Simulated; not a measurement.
# IYbB4Bi2, a composed functional: a self-consistent calculation at fixed positions

Program: an electronic-structure code (development build), plane waves with its own PAW datasets. The cell is a known structure type with other elements put in, at an estimated volume. It was generated, and needn't be a real material.

## Input

Lengths are in Å, energies in eV and positions fractional. Keys for the starting density, mixing and convergence are left out.

```yaml
crystal:
  lattice:
    - [3.834203, 0.0, 0.0]
    - [0.0, 3.834203, 0.0]
    - [0.0, 0.0, 9.43345]
  atoms:
    - { symbol: I, position: [0.0, 0.0, 0.5] }
    - { symbol: Yb, position: [0.0, 0.0, 0.0] }
    - { symbol: B, position: [0.5, 0.0, 0.862] }
    - { symbol: B, position: [0.0, 0.5, 0.862] }
    - { symbol: B, position: [0.5, 0.0, 0.138] }
    - { symbol: B, position: [0.0, 0.5, 0.138] }
    - { symbol: Bi, position: [0.5, 0.5, 0.7423] }
    - { symbol: Bi, position: [0.5, 0.5, 0.2577] }
kpoints:
  mp_grid: { grid: [5, 5, 2], shift: [0.5, 0.5, 0.5] }
magnetization:
  spin_polarized: false
scf:
  occupations: { method: fermi_dirac }
  lower_state_search: "off"
hamiltonian:
  pseudopotentials: { kind: paw }
  xc: { exchange: { rpw86: 0.12, pbe: 0.88 }, correlation: lyp }
basis:
  ecutwfc: 420
```

## Result

- Free energy: -46701.2201 eV per cell, -5837.6525 eV per atom (its zero depends on the PAW datasets)
- Energy extrapolated to zero smearing: -46701.1554 eV per cell
- Valence electrons: 83
- k-points at the start of the run: 6
- Spin: not polarised

Electrons near each atom are the smooth valence density's integral over a sphere (radii in Å: I 1.40, Yb 1.40, B 1.15, Bi 1.40). The spheres may overlap, only waves up to 11 Å⁻¹ are summed, and the values aren't ionic charges.

| Atom | Electrons |
|---|---|
| I 1 | 15.17 |
| Yb 2 | 22.82 |
| B 3 | 2.87 |
| B 4 | 2.87 |
| B 5 | 2.87 |
| B 6 | 2.87 |
| Bi 7 | 13.18 |
| Bi 8 | 13.18 |

Long-wave Fourier components of the smooth valence density, as its integral over the cell times exp(-iG·r), in electrons:

| h k l | d, Å | Re | Im |
|---|---|---|---|
| 0 0 1 | 9.433 | 12.7 | 0.00 |
| 0 0 2 | 4.717 | 10.2 | 0.00 |
| 0 1 0 | 3.834 | 11.3 | 0.00 |
| 1 0 0 | 3.834 | 11.3 | 0.00 |
| 0 1 1 | 3.552 | 7.40 | 0.00 |
| 0 1 -1 | 3.552 | 7.40 | 0.00 |
| 1 0 1 | 3.552 | 7.40 | 0.00 |
| 1 0 -1 | 3.552 | 7.40 | 0.00 |
| 0 0 3 | 3.144 | 3.62 | 0.00 |
| 0 1 2 | 2.975 | 42.0 | 0.00 |
| 0 1 -2 | 2.975 | 42.0 | 0.00 |
| 1 0 2 | 2.975 | 42.0 | 0.00 |
| 1 0 -2 | 2.975 | 42.0 | 0.00 |
| 1 1 0 | 2.711 | 33.9 | 0.00 |

This state isn't known to be the ground state.
